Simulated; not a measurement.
# Al4Rh2Ge2Ni, a composed functional: a self-consistent calculation at fixed positions

Program: an electronic-structure code (development build), plane waves with its own PAW datasets. The cell is a known structure type with other elements put in, then strained and with its atoms displaced. It was generated, and needn't be a real material.

## Input

Lengths are in Å, energies in eV and positions fractional. Keys for the starting density, mixing and convergence are left out.

```yaml
crystal:
  lattice:
    - [-0.121993, 3.883495, -0.039707]
    - [4.058457, -0.121993, 0.048811]
    - [1.854051, 1.973635, -8.76667]
  atoms:
    - { symbol: Al, position: [0.059121, 0.576781, 0.868262] }
    - { symbol: Al, position: [0.562836, 0.064326, 0.870755] }
    - { symbol: Al, position: [0.924244, 0.435329, 0.135032] }
    - { symbol: Al, position: [0.429523, 0.938084, 0.130481] }
    - { symbol: Rh, position: [0.186514, 0.185393, 0.627888] }
    - { symbol: Rh, position: [0.806189, 0.812912, 0.376779] }
    - { symbol: Ge, position: [0.355441, 0.329719, 0.320771] }
    - { symbol: Ge, position: [0.66432, 0.660761, 0.684337] }
    - { symbol: Ni, position: [0.988566, 0.996103, 0.001561] }
kpoints:
  mp_grid: { grid: [5, 5, 2], shift: [0.0, 0.5, 0.0] }
magnetization:
  spin_polarized: false
scf:
  occupations: { method: fermi_dirac, width: 0.0196 }
  lower_state_search: "off"
hamiltonian:
  pseudopotentials: { kind: paw }
  xc: { exchange: r2scan, correlation: pbe }
basis:
  ecutwfc: 500
```

## Result

- Free energy: -29440.3158 eV per cell, -3271.1462 eV per atom (its zero depends on the PAW datasets)
- Energy extrapolated to zero smearing: -29440.3143 eV per cell
- Valence electrons: 92
- k-points at the start of the run: 26
- Spin: not polarised

Electrons near each atom are the smooth valence density's integral over a sphere (radii in Å: Al 1.40, Rh 1.40, Ge 1.40, Ni 1.38). The spheres may overlap, only waves up to 11 Å⁻¹ are summed, and the values aren't ionic charges.

| Atom | Electrons |
|---|---|
| Al 1 | 2.60 |
| Al 2 | 2.66 |
| Al 3 | 2.57 |
| Al 4 | 2.66 |
| Rh 5 | 16.01 |
| Rh 6 | 16.01 |
| Ge 7 | 13.11 |
| Ge 8 | 13.11 |
| Ni 9 | 18.67 |

Long-wave Fourier components of the smooth valence density, as its integral over the cell times exp(-iG·r), in electrons:

| h k l | d, Å | Re | Im |
|---|---|---|---|
| 0 0 1 | 8.768 | -9.51 | 0.29 |
| 0 0 2 | 4.384 | 0.13 | 0.19 |
| 0 1 0 | 3.969 | 14.3 | 0.17 |
| 0 1 1 | 3.927 | 12.4 | 0.04 |
| 1 0 1 | 3.802 | 14.0 | 1.96 |
| 1 0 0 | 3.770 | 12.0 | 2.13 |
| 0 1 -1 | 3.368 | 13.3 | 1.02 |
| 0 1 2 | 3.293 | 13.0 | 0.57 |
| 1 0 2 | 3.261 | 12.8 | -1.01 |
| 1 0 -1 | 3.202 | 13.0 | -0.52 |
| 0 0 3 | 2.923 | 45.5 | -1.91 |
| 1 -1 0 | 2.891 | 51.3 | -0.86 |
| 1 -1 1 | 2.772 | -10.3 | 1.34 |
| 1 -1 -1 | 2.720 | -8.35 | 0.69 |

This state isn't known to be the ground state.
